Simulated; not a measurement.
# Ni2Ga4Sm2, PBE: a self-consistent calculation at fixed positions

Program: an electronic-structure code (development build), plane waves with its own PAW datasets. The cell is a known structure type with other elements put in, then strained and with its atoms displaced. It was generated, and needn't be a real material.

## Input

Lengths are in Å, energies in eV and positions fractional. Keys for the starting density, mixing and convergence are left out.

```yaml
crystal:
  lattice:
    - [4.076972, -0.014461, 0.121984]
    - [2.068782, -8.710179, 0.021479]
    - [-0.120267, -0.018596, -4.071032]
  atoms:
    - { symbol: Ni, position: [0.390437, 0.173984, 0.471615] }
    - { symbol: Ni, position: [0.564803, 0.839559, 0.486518] }
    - { symbol: Ga, position: [0.989802, 0.002474, 0.504016] }
    - { symbol: Sm, position: [0.15555, 0.723311, 0.005924] }
    - { symbol: Sm, position: [0.860584, 0.274732, 0.997588] }
    - { symbol: Ga, position: [0.298157, 0.423856, 0.500479] }
    - { symbol: Ga, position: [0.72697, 0.577615, 0.502327] }
    - { symbol: Ga, position: [0.510595, 0.990894, 0.997512] }
kpoints:
  mp_grid: { grid: [5, 2, 5], shift: [0.5, 0.5, 0.5] }
magnetization:
  spin_polarized: false
scf:
  occupations: { method: fermi_dirac }
  lower_state_search: "off"
hamiltonian:
  pseudopotentials: { kind: paw }
  xc: pbe
basis:
  ecutwfc: 420
```

## Result

- Free energy: -43295.9391 eV per cell, -5411.9924 eV per atom (its zero depends on the PAW datasets)
- Energy extrapolated to zero smearing: -43295.1282 eV per cell
- Valence electrons: 120
- k-points at the start of the run: 25
- Spin: not polarised

Electrons near each atom are the smooth valence density's integral over a sphere (radii in Å: Ni 1.38, Ga 1.40, Sm 1.40). The spheres may overlap, only waves up to 11 Å⁻¹ are summed, and the values aren't ionic charges.

| Atom | Electrons |
|---|---|
| Ni 1 | 17.88 |
| Ni 2 | 17.88 |
| Ga 3 | 12.24 |
| Sm 4 | 13.76 |
| Sm 5 | 13.74 |
| Ga 6 | 12.39 |
| Ga 7 | 12.31 |
| Ga 8 | 12.24 |

Long-wave Fourier components of the smooth valence density, as its integral over the cell times exp(-iG·r), in electrons:

| h k l | d, Å | Re | Im |
|---|---|---|---|
| 0 1 0 | 8.703 | 15.3 | -0.15 |
| 0 2 0 | 4.351 | -4.15 | 1.87 |
| 0 0 1 | 4.066 | -29.3 | -3.67 |
| 1 1 0 | 3.971 | -16.8 | -2.25 |
| 1 0 0 | 3.958 | -17.3 | -2.59 |
| 0 1 1 | 3.697 | -0.88 | -0.50 |
| 0 1 -1 | 3.670 | 0.73 | 2.69 |
| 1 2 0 | 3.344 | -3.13 | -0.72 |
| 1 -1 0 | 3.321 | -3.46 | 2.14 |
| 0 2 1 | 2.985 | -14.0 | 2.46 |
| 0 2 -1 | 2.957 | -11.9 | -2.63 |
| 1 0 -1 | 2.925 | 20.2 | -0.55 |
| 1 1 -1 | 2.924 | 20.8 | -1.93 |
| 0 3 0 | 2.901 | -3.41 | 4.74 |

This state isn't known to be the ground state.
